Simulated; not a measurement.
# Si4Ag4Dy2, revPBE: a self-consistent calculation at fixed positions

Program: an electronic-structure code (development build), plane waves with its own PAW datasets. The cell is a known structure type with other elements put in, at an estimated volume. It was generated, and needn't be a real material.

## Input

Lengths are in Å, energies in eV and positions fractional. Keys for the starting density, mixing and convergence are left out.

```yaml
crystal:
  lattice:
    - [4.15841599, 4.15841599, 0.0]
    - [-4.15841599, 4.15841599, 0.0]
    - [2.079208, 2.079208, -5.27700288]
  symmetry: { detect: false, time_reversal: true }
  atoms:
    - { symbol: Si, position: [0.378, 0.0, 0.244] }
    - { symbol: Si, position: [0.878, 0.5, 0.244] }
    - { symbol: Si, position: [0.122, 0.5, 0.756] }
    - { symbol: Si, position: [0.622, 0.0, 0.756] }
    - { symbol: Ag, position: [0.0, 0.75, 0.5] }
    - { symbol: Ag, position: [0.5, 0.25, 0.5] }
    - { symbol: Ag, position: [0.0, 0.25, 0.5] }
    - { symbol: Ag, position: [0.5, 0.75, 0.5] }
    - { symbol: Dy, position: [0.0, 0.0, 0.0], spin: 5.0 }
    - { symbol: Dy, position: [0.5, 0.5, 0.0], spin: 5.0 }
kpoints:
  mp_grid: { grid: [4, 3, 4], shift: [0.0, 0.5, 0.5] }
magnetization:
  spin_polarized: true
scf:
  occupations: { method: fermi_dirac }
  lower_state_search: standard
hamiltonian:
  pseudopotentials: { kind: paw }
  xc: revpbe
basis:
  ecutwfc: 420
```

## Result

- Free energy: -54166.8097 eV per cell, -5416.6810 eV per atom (its zero depends on the PAW datasets)
- Energy extrapolated to zero smearing: -54166.6425 eV per cell
- Valence electrons: 132
- k-points at the start of the run: 24
- Spin: collinear
- Total spin moment of the cell: about 9.3 μB

Electrons near each atom are the smooth valence density's integral over a sphere (radii in Å: Si 1.40, Ag 1.40, Dy 1.40). The spheres may overlap, only waves up to 11 Å⁻¹ are summed, and the values aren't ionic charges. The spin moments are the program's own, from other spheres that don't overlap.

| Atom | Electrons | Spin moment, μB |
|---|---|---|
| Si 1 | 3.55 | -0.01 |
| Si 2 | 3.55 | -0.01 |
| Si 3 | 3.55 | -0.01 |
| Si 4 | 3.55 | -0.01 |
| Ag 5 | 18.41 | 0.00 |
| Ag 6 | 18.41 | 0.00 |
| Ag 7 | 18.41 | 0.00 |
| Ag 8 | 18.41 | 0.00 |
| Dy 9 | 17.75 | 4.64 |
| Dy 10 | 17.75 | 4.64 |

Long-wave Fourier components of the smooth valence density, as its integral over the cell times exp(-iG·r), in electrons:

| h k l | d, Å | Re | Im |
|---|---|---|---|
| 0 0 1 | 5.277 | -31.9 | 0.00 |
| 1 1 1 | 3.869 | 23.9 | 0.00 |
| 1 -1 1 | 3.869 | 23.9 | 0.00 |
| 1 1 0 | 3.869 | 23.9 | 0.00 |
| 1 -1 0 | 3.869 | 23.9 | 0.00 |
| 0 2 0 | 2.940 | -21.0 | 0.00 |
| 2 0 1 | 2.940 | -21.0 | 0.00 |
| 1 1 2 | 2.686 | 25.1 | 0.00 |
| 1 -1 2 | 2.686 | 25.1 | 0.00 |
| 1 1 -1 | 2.686 | 25.1 | 0.00 |
| 1 -1 -1 | 2.686 | 25.1 | 0.00 |
| 0 0 2 | 2.639 | 65.3 | 0.00 |
| 2 0 2 | 2.569 | 66.6 | 0.00 |
| 0 2 1 | 2.569 | 66.6 | 0.00 |

This state isn't known to be the ground state. An open f shell has many self-consistent states, and a run often ends in a higher one.
